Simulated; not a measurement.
# Pa, a composed functional: a self-consistent calculation at fixed positions

Program: an electronic-structure code (development build), plane waves with its own PAW datasets. The cell matches entry 2310022 of the Crystallography Open Database, at 0.990 times its volume per atom.

## Input

Lengths are in Å, energies in eV and positions fractional. Keys for the starting density, mixing and convergence are left out.

```yaml
crystal:
  lattice:
    - [-1.956073, 1.956073, 1.613698]
    - [1.956073, -1.956073, 1.613698]
    - [1.956073, 1.956073, -1.613698]
  atoms:
    - { symbol: Pa, position: [0.0, 0.0, 0.0] }
kpoints:
  mp_grid: { grid: [4, 4, 4], shift: [0, 0, 0] }
magnetization:
  spin_polarized: false
scf:
  occupations: { method: fermi_dirac }
hamiltonian:
  pseudopotentials: { kind: paw }
  xc:
    exchange: pbe
    correlation: pbe
    exx: { coeff: 0.413, omega: 0.113 }
basis:
  ecutwfc: 420
```

## Result

The hybrid ran on the mesh above. Its free energy and density were then corrected to a 7×7×6 mesh, by adding the change that a PBE run showed between the two meshes.

- Free energy: -13649.2191 eV per cell, -13649.2191 eV per atom (its zero depends on the PAW datasets)
- Valence electrons: 13
- k-points at the start of the run: 13
- Spin: not polarised

Electrons near each atom are the smooth valence density's integral over a sphere (radii in Å: Pa 1.40). The spheres may overlap, only waves up to 11 Å⁻¹ are summed, and the values aren't ionic charges.

| Atom | Electrons |
|---|---|
| Pa 1 | 9.84 |

Long-wave Fourier components of the smooth valence density, as its integral over the cell times exp(-iG·r), in electrons:

| h k l | d, Å | Re | Im |
|---|---|---|---|
| 0 0 1 | 2.766 | 3.79 | 0.00 |
| 1 -1 0 | 2.766 | 3.82 | 0.00 |
| 1 0 -1 | 2.490 | 2.87 | 0.00 |
| 0 1 0 | 2.490 | 2.88 | 0.00 |
| 0 1 -1 | 2.490 | 2.87 | 0.00 |
| 1 0 0 | 2.490 | 2.88 | 0.00 |
| 1 -1 1 | 1.956 | 1.39 | 0.00 |
| 1 -1 -1 | 1.956 | 1.39 | 0.00 |
| 1 1 -1 | 1.614 | 0.51 | 0.00 |
| 0 1 -2 | 1.538 | 0.30 | 0.00 |
| 1 0 -2 | 1.538 | 0.30 | 0.00 |
| 1 -2 0 | 1.538 | 0.29 | 0.00 |
| 2 -1 0 | 1.538 | 0.29 | 0.00 |
| 0 1 1 | 1.538 | 0.30 | 0.00 |

This state isn't known to be the ground state.
